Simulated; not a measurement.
# HBr, r2SCAN: a self-consistent calculation at fixed positions

Program: an electronic-structure code (development build), plane waves with its own PAW datasets. The cell matches entry 1010386 of the Crystallography Open Database, at 0.984 times its volume per atom.

## Input

Lengths are in Å, energies in eV and positions fractional. Keys for the starting density, mixing and convergence are left out.

```yaml
crystal:
  lattice:
    - [-2.762113, 2.804377, 0.0]
    - [2.762113, 0.0, 3.014706]
    - [2.762113, 2.804377, 0.0]
  atoms:
    - { symbol: H, position: [0.0, 0.0, 0.0] }
    - { symbol: Br, position: [0.5, 0.0, 0.5] }
kpoints:
  mp_grid: { grid: [6, 6, 6], shift: [0.5, 0.0, 0.5] }
magnetization:
  spin_polarized: false
scf:
  occupations: { method: gaussian, width: 0.1849 }
  lower_state_search: "off"
hamiltonian:
  pseudopotentials: { kind: paw }
  xc: r2scan
basis:
  ecutwfc: 500
```

## Result

- Free energy: -2806.2985 eV per cell, -1403.1492 eV per atom (its zero depends on the PAW datasets)
- Energy extrapolated to zero smearing: -2806.2938 eV per cell
- Valence electrons: 8
- k-points at the start of the run: 42
- Spin: not polarised

Electrons near each atom are the smooth valence density's integral over a sphere (radii in Å: H 0.66, Br 1.40). The spheres may overlap, only waves up to 11 Å⁻¹ are summed, and the values aren't ionic charges.

| Atom | Electrons |
|---|---|
| H 1 | 0.31 |
| Br 2 | 5.80 |

Long-wave Fourier components of the smooth valence density, as its integral over the cell times exp(-iG·r), in electrons:

| h k l | d, Å | Re | Im |
|---|---|---|---|
| 0 0 1 | 3.296 | -2.79 | 0.00 |
| 0 1 1 | 3.296 | -2.79 | 0.00 |
| 1 0 0 | 3.296 | -2.79 | 0.00 |
| 1 -1 0 | 3.296 | -2.79 | 0.00 |
| 0 1 0 | 3.015 | 3.21 | 0.00 |
| 1 0 1 | 2.804 | 2.83 | 0.00 |
| 1 -1 -1 | 2.762 | 2.75 | 0.00 |
| 1 1 1 | 2.053 | 1.09 | 0.00 |
| 1 -1 1 | 2.053 | 1.09 | 0.00 |
| 1 0 -1 | 2.037 | 1.05 | 0.00 |
| 1 -2 -1 | 2.037 | 1.05 | 0.00 |
| 0 1 2 | 1.968 | 0.91 | 0.00 |
| 2 -1 0 | 1.968 | 0.91 | 0.00 |
| 0 1 -1 | 1.790 | -0.13 | 0.00 |

This state isn't known to be the ground state.
